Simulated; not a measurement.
# MgCl2, PBE: a self-consistent calculation at fixed positions

Program: an electronic-structure code (development build), plane waves with its own PAW datasets. The system is an isolated atom, molecule or cluster in a periodic box.

## Input

Lengths are in Å, energies in eV and positions fractional. Keys for the starting density, mixing and convergence are left out.

```yaml
crystal:
  lattice:
    - [11.900423, 0.0, 0.0]
    - [0.0, 10.59569, 0.0]
    - [0.0, 0.0, 11.520959]
  atoms:
    - { symbol: Mg, position: [0.501174574, 0.495059795, 0.500440614] }
    - { symbol: Cl, position: [0.368791819, 0.58579585, 0.619061339] }
    - { symbol: Cl, position: [0.631208181, 0.41420415, 0.380938661] }
kpoints:
  mp_grid: { grid: [1, 1, 1], shift: [0.0, 0.0, 0.0] }
magnetization:
  spin_polarized: false
scf:
  occupations: { method: methfessel_paxton, width: 0.0945 }
  lower_state_search: "off"
hamiltonian:
  pseudopotentials: { kind: paw }
  xc: pbe
basis:
  ecutwfc: 420
```

## Result

- Free energy: -4086.3014 eV per cell, -1362.1005 eV per atom (its zero depends on the PAW datasets)
- Energy extrapolated to zero smearing: -4086.3014 eV per cell
- Valence electrons: 24
- k-points at the start of the run: 1
- Spin: not polarised

Electrons near each atom are the smooth valence density's integral over a sphere (radii in Å: Mg 1.40, Cl 1.28). The spheres may overlap, only waves up to 11 Å⁻¹ are summed, and the values aren't ionic charges.

| Atom | Electrons |
|---|---|
| Mg 1 | 8.92 |
| Cl 2 | 6.18 |
| Cl 3 | 6.19 |

Long-wave Fourier components of the smooth valence density, as its integral over the cell times exp(-iG·r), in electrons:

| h k l | d, Å | Re | Im |
|---|---|---|---|
| 1 0 0 | 11.900 | -18.6 | 0.06 |
| 0 0 1 | 11.521 | -19.3 | 0.03 |
| 0 1 0 | 10.596 | -20.9 | -0.27 |
| 1 0 1 | 8.277 | 22.1 | -0.09 |
| 1 0 -1 | 8.277 | 8.80 | -0.04 |
| 1 1 0 | 7.913 | 21.5 | 0.21 |
| 1 -1 0 | 7.913 | 11.5 | -0.32 |
| 0 1 1 | 7.799 | 12.5 | 0.24 |
| 0 1 -1 | 7.799 | 21.7 | 0.29 |
| 1 1 1 | 6.523 | -19.8 | -0.18 |
| 1 1 -1 | 6.523 | -15.1 | -0.22 |
| 1 -1 1 | 6.523 | -18.9 | 0.35 |
| 1 -1 -1 | 6.523 | -2.03 | 0.29 |
| 2 0 0 | 5.950 | 7.58 | -0.12 |

This state isn't known to be the ground state.
